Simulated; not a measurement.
# SrI2Cs2Br4, a composed functional: a self-consistent calculation at fixed positions

Program: an electronic-structure code (development build), plane waves with its own PAW datasets. The cell is a known structure type with other elements put in, at an estimated volume. It was generated, and needn't be a real material.

## Input

Lengths are in Å, energies in eV and positions fractional. Keys for the starting density, mixing and convergence are left out.

```yaml
crystal:
  lattice:
    - [-4.295398, 4.295398, 4.596798]
    - [4.295398, -4.295398, 4.596798]
    - [4.295398, 4.295398, -4.596798]
  atoms:
    - { symbol: Sr, position: [0.0, 0.0, 0.0] }
    - { symbol: I, position: [0.34815, 0.34815, 0.0] }
    - { symbol: I, position: [0.65185, 0.65185, 0.0] }
    - { symbol: Cs, position: [0.75, 0.25, 0.5] }
    - { symbol: Cs, position: [0.25, 0.75, 0.5] }
    - { symbol: Br, position: [0.20356, 0.20356, 0.40712] }
    - { symbol: Br, position: [0.20356, 0.79644, 0.0] }
    - { symbol: Br, position: [0.79644, 0.79644, 0.59288] }
    - { symbol: Br, position: [0.79644, 0.20356, 0.0] }
kpoints:
  mp_grid: { grid: [2, 2, 2], shift: [0, 0, 0] }
magnetization:
  spin_polarized: false
scf:
  occupations: { method: gaussian, width: 0.114 }
hamiltonian:
  pseudopotentials: { kind: paw }
  xc:
    exchange: pbe
    correlation: pbe
    exx: { coeff: 0.431, omega: 0.297 }
basis:
  ecutwfc: 420
```

## Result

The hybrid ran on the mesh above. Its free energy and density were then corrected to a 3×3×3 mesh, by adding the change that a PBE run showed between the two meshes.

- Free energy: -41103.4903 eV per cell, -4567.0545 eV per atom (its zero depends on the PAW datasets)
- Valence electrons: 90
- k-points at the start of the run: 4
- Spin: not polarised

Electrons near each atom are the smooth valence density's integral over a sphere (radii in Å: Sr 1.40, I 1.40, Cs 1.40, Br 1.40). The spheres may overlap, only waves up to 11 Å⁻¹ are summed, and the values aren't ionic charges.

| Atom | Electrons |
|---|---|
| Sr 1 | 8.62 |
| I 2 | 14.98 |
| I 3 | 14.98 |
| Cs 4 | 6.68 |
| Cs 5 | 6.68 |
| Br 6 | 6.28 |
| Br 7 | 6.28 |
| Br 8 | 6.28 |
| Br 9 | 6.28 |

Long-wave Fourier components of the smooth valence density, as its integral over the cell times exp(-iG·r), in electrons:

| h k l | d, Å | Re | Im |
|---|---|---|---|
| 0 1 0 | 6.277 | -2.33 | 0.00 |
| 0 1 -1 | 6.277 | -2.33 | 0.00 |
| 1 0 0 | 6.277 | -2.33 | 0.00 |
| 1 0 -1 | 6.277 | -2.33 | 0.00 |
| 0 0 1 | 6.075 | 25.8 | 0.00 |
| 1 -1 0 | 6.075 | 25.8 | 0.00 |
| 1 1 -1 | 4.597 | 7.26 | 0.00 |
| 1 -1 1 | 4.295 | 26.1 | 0.00 |
| 1 -1 -1 | 4.295 | 26.1 | 0.00 |
| 0 2 -1 | 3.666 | 7.75 | 0.00 |
| 1 1 0 | 3.666 | 7.75 | 0.00 |
| 1 1 -2 | 3.666 | 7.75 | 0.00 |
| 2 0 -1 | 3.666 | 7.75 | 0.00 |
| 0 1 1 | 3.545 | -11.3 | 0.00 |

This state isn't known to be the ground state.
